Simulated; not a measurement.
# Pt2Pd2K2O6, PBE: a self-consistent calculation at fixed positions

Program: an electronic-structure code (development build), plane waves with its own PAW datasets. The cell is a known structure type with other elements put in, at an estimated volume. It was generated, and needn't be a real material.

## Input

Lengths are in Å, energies in eV and positions fractional. Keys for the starting density, mixing and convergence are left out.

```yaml
crystal:
  lattice:
    - [0.0, 3.654158, 0.0]
    - [6.086628, -1.827079, 0.0]
    - [1.718018, 0.0, -6.613562]
  atoms:
    - { symbol: Pt, position: [0.65042, 0.30084, 0.92262] }
    - { symbol: Pt, position: [0.34958, 0.69916, 0.07738] }
    - { symbol: Pd, position: [0.007, 0.014, 0.22078] }
    - { symbol: Pd, position: [0.993, 0.986, 0.77922] }
    - { symbol: K, position: [0.35653, 0.71306, 0.56387] }
    - { symbol: K, position: [0.64347, 0.28694, 0.43613] }
    - { symbol: O, position: [0.8305, 0.661, 0.869] }
    - { symbol: O, position: [0.1695, 0.339, 0.131] }
    - { symbol: O, position: [0.4938, 0.9876, 0.8054] }
    - { symbol: O, position: [0.5062, 0.0124, 0.1946] }
    - { symbol: O, position: [0.1523, 0.3046, 0.726] }
    - { symbol: O, position: [0.8477, 0.6954, 0.274] }
kpoints:
  mp_grid: { grid: [5, 3, 3], shift: [0.0, 0.5, 0.5] }
magnetization:
  spin_polarized: false
scf:
  occupations: { method: fermi_dirac }
  lower_state_search: "off"
hamiltonian:
  pseudopotentials: { kind: paw }
  xc: pbe
basis:
  ecutwfc: 420
```

## Result

- Free energy: -45458.0621 eV per cell, -3788.1718 eV per atom (its zero depends on the PAW datasets)
- Energy extrapolated to zero smearing: -45457.9128 eV per cell
- Valence electrons: 126
- k-points at the start of the run: 23
- Spin: not polarised

Electrons near each atom are the smooth valence density's integral over a sphere (radii in Å: Pt 1.40, Pd 1.40, K 1.40, O 0.95). The spheres may overlap, only waves up to 11 Å⁻¹ are summed, and the values aren't ionic charges.

| Atom | Electrons |
|---|---|
| Pt 1 | 16.86 |
| Pt 2 | 16.86 |
| Pd 3 | 18.58 |
| Pd 4 | 18.58 |
| K 5 | 8.00 |
| K 6 | 8.00 |
| O 7 | 5.63 |
| O 8 | 5.63 |
| O 9 | 5.86 |
| O 10 | 5.86 |
| O 11 | 5.64 |
| O 12 | 5.64 |

Long-wave Fourier components of the smooth valence density, as its integral over the cell times exp(-iG·r), in electrons:

| h k l | d, Å | Re | Im |
|---|---|---|---|
| 0 0 1 | 6.614 | 29.8 | 0.00 |
| 0 1 0 | 5.891 | 19.7 | 0.00 |
| 0 1 1 | 5.079 | 8.28 | 0.00 |
| 0 1 -1 | 3.935 | -6.48 | 0.00 |
| 1 0 0 | 3.490 | 4.94 | 0.00 |
| 1 -1 0 | 3.490 | 4.94 | 0.00 |
| 0 0 2 | 3.307 | -19.1 | 0.00 |
| 0 1 2 | 3.254 | -18.2 | 0.00 |
| 1 0 1 | 3.186 | -6.69 | 0.00 |
| 1 -1 -1 | 3.186 | -6.69 | 0.00 |
| 1 -1 1 | 2.996 | 2.12 | 0.00 |
| 1 0 -1 | 2.996 | 2.12 | 0.00 |
| 0 2 1 | 2.984 | -10.7 | 0.00 |
| 0 2 0 | 2.946 | -5.34 | 0.00 |

This state isn't known to be the ground state.
